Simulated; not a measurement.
# Nd2Co10, PBE: a self-consistent calculation at fixed positions

Program: an electronic-structure code (development build), plane waves with its own PAW datasets. The cell is disordered. It was generated, and needn't be a real material.

## Input

Lengths are in Å, energies in eV and positions fractional. Keys for the starting density, mixing and convergence are left out.

```yaml
crystal:
  lattice:
    - [6.422614, -0.977249, -0.497172]
    - [-1.034461, 5.43037, 0.282026]
    - [0.245564, -1.410068, 5.407959]
  atoms:
    - { symbol: Nd, position: [0.002463, 0.538484, 0.159012] }
    - { symbol: Nd, position: [0.404123, 0.653785, 0.543916] }
    - { symbol: Co, position: [0.053536, 0.055695, 0.405045] }
    - { symbol: Co, position: [0.915325, 0.738591, 0.627818] }
    - { symbol: Co, position: [0.917815, 0.334445, 0.664926] }
    - { symbol: Co, position: [0.703711, 0.029747, 0.333389] }
    - { symbol: Co, position: [0.669225, 0.751708, 0.955064] }
    - { symbol: Co, position: [0.025084, 0.038332, 0.996075] }
    - { symbol: Co, position: [0.407291, 0.151934, 0.312527] }
    - { symbol: Co, position: [0.630008, 0.137237, 0.886296] }
    - { symbol: Co, position: [0.291095, 0.088991, 0.717261] }
    - { symbol: Co, position: [0.380366, 0.42233, 0.058567] }
kpoints:
  mp_grid: { grid: [3, 4, 4], shift: [0.0, 0.0, 0.0] }
magnetization:
  spin_polarized: false
scf:
  occupations: { method: fermi_dirac }
  lower_state_search: "off"
hamiltonian:
  pseudopotentials: { kind: paw }
  xc: pbe
basis:
  ecutwfc: 420
```

## Result

- Free energy: -65915.1298 eV per cell, -5492.9275 eV per atom (its zero depends on the PAW datasets)
- Energy extrapolated to zero smearing: -65914.3433 eV per cell
- Valence electrons: 198
- k-points at the start of the run: 26
- Spin: not polarised

Electrons near each atom are the smooth valence density's integral over a sphere (radii in Å: Nd 1.40, Co 1.39). The spheres may overlap, only waves up to 11 Å⁻¹ are summed, and the values aren't ionic charges.

| Atom | Electrons |
|---|---|
| Nd 1 | 11.67 |
| Nd 2 | 11.66 |
| Co 3 | 17.14 |
| Co 4 | 16.79 |
| Co 5 | 16.74 |
| Co 6 | 16.80 |
| Co 7 | 16.82 |
| Co 8 | 16.87 |
| Co 9 | 16.69 |
| Co 10 | 16.61 |
| Co 11 | 16.92 |
| Co 12 | 16.80 |

Long-wave Fourier components of the smooth valence density, as its integral over the cell times exp(-iG·r), in electrons:

| h k l | d, Å | Re | Im |
|---|---|---|---|
| 1 0 0 | 6.125 | 8.00 | 7.12 |
| 0 0 1 | 5.462 | 3.61 | 6.27 |
| 0 1 0 | 5.091 | 37.3 | -22.4 |
| 1 -1 0 | 4.802 | 23.3 | -2.01 |
| 1 0 -1 | 4.219 | -7.98 | -1.42 |
| 0 1 -1 | 4.205 | -2.45 | 3.06 |
| 1 0 1 | 3.947 | -24.7 | 16.6 |
| 1 -1 1 | 3.912 | 26.0 | 1.31 |
| 1 1 0 | 3.388 | -14.9 | 11.7 |
| 0 1 1 | 3.377 | -16.2 | -7.20 |
| 1 -1 -1 | 3.363 | 5.80 | 16.0 |
| 1 1 -1 | 3.146 | -22.7 | 17.0 |
| 2 -1 0 | 3.139 | -17.3 | -30.9 |
| 2 0 0 | 3.062 | 20.5 | 16.4 |

This state isn't known to be the ground state.
